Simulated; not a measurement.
# YPd2Pb, r2SCAN: a self-consistent calculation at fixed positions

Program: an electronic-structure code (development build), plane waves with its own PAW datasets. The cell is a known structure type with other elements put in, at an estimated volume. It was generated, and needn't be a real material.

## Input

Lengths are in Å, energies in eV and positions fractional. Keys for the starting density, mixing and convergence are left out.

```yaml
crystal:
  lattice:
    - [0.0, 3.41836, 3.41836]
    - [3.41836, 0.0, 3.41836]
    - [3.41836, 3.41836, 0.0]
  atoms:
    - { symbol: "Y", position: [0.5, 0.5, 0.5] }
    - { symbol: Pd, position: [0.25, 0.25, 0.25] }
    - { symbol: Pd, position: [0.75, 0.75, 0.75] }
    - { symbol: Pb, position: [0.0, 0.0, 0.0] }
kpoints:
  mp_grid: { grid: [5, 5, 5], shift: [0.0, 0.0, 0.0] }
magnetization:
  spin_polarized: false
scf:
  occupations: { method: tetrahedron }
  lower_state_search: "off"
hamiltonian:
  pseudopotentials: { kind: paw }
  xc: r2scan
basis:
  ecutwfc: 500
```

## Result

- Free energy: -29755.0630 eV per cell, -7438.7658 eV per atom (its zero depends on the PAW datasets)
- Valence electrons: 61
- k-points at the start of the run: 10
- Spin: not polarised

Electrons near each atom are the smooth valence density's integral over a sphere (radii in Å: Y 1.40, Pd 1.40, Pb 1.40). The spheres may overlap, only waves up to 11 Å⁻¹ are summed, and the values aren't ionic charges.

| Atom | Electrons |
|---|---|
| Y 1 | 8.90 |
| Pd 2 | 17.34 |
| Pd 3 | 17.34 |
| Pb 4 | 12.16 |

Long-wave Fourier components of the smooth valence density, as its integral over the cell times exp(-iG·r), in electrons:

| h k l | d, Å | Re | Im |
|---|---|---|---|
| 0 0 1 | 3.947 | 2.70 | 0.00 |
| 0 1 0 | 3.947 | 2.70 | 0.00 |
| 1 0 0 | 3.947 | 2.70 | 0.00 |
| 1 1 1 | 3.947 | 2.70 | 0.00 |
| 0 1 1 | 3.418 | -11.2 | 0.00 |
| 1 0 1 | 3.418 | -11.2 | 0.00 |
| 1 1 0 | 3.418 | -11.2 | 0.00 |
| 1 2 1 | 2.417 | 28.7 | 0.00 |
| 2 1 1 | 2.417 | 28.7 | 0.00 |
| 0 1 -1 | 2.417 | 28.7 | 0.00 |
| 1 0 -1 | 2.417 | 28.7 | 0.00 |
| 1 1 2 | 2.417 | 28.7 | 0.00 |
| 1 -1 0 | 2.417 | 28.7 | 0.00 |
| 0 1 2 | 2.061 | 1.48 | 0.00 |

This state isn't known to be the ground state.
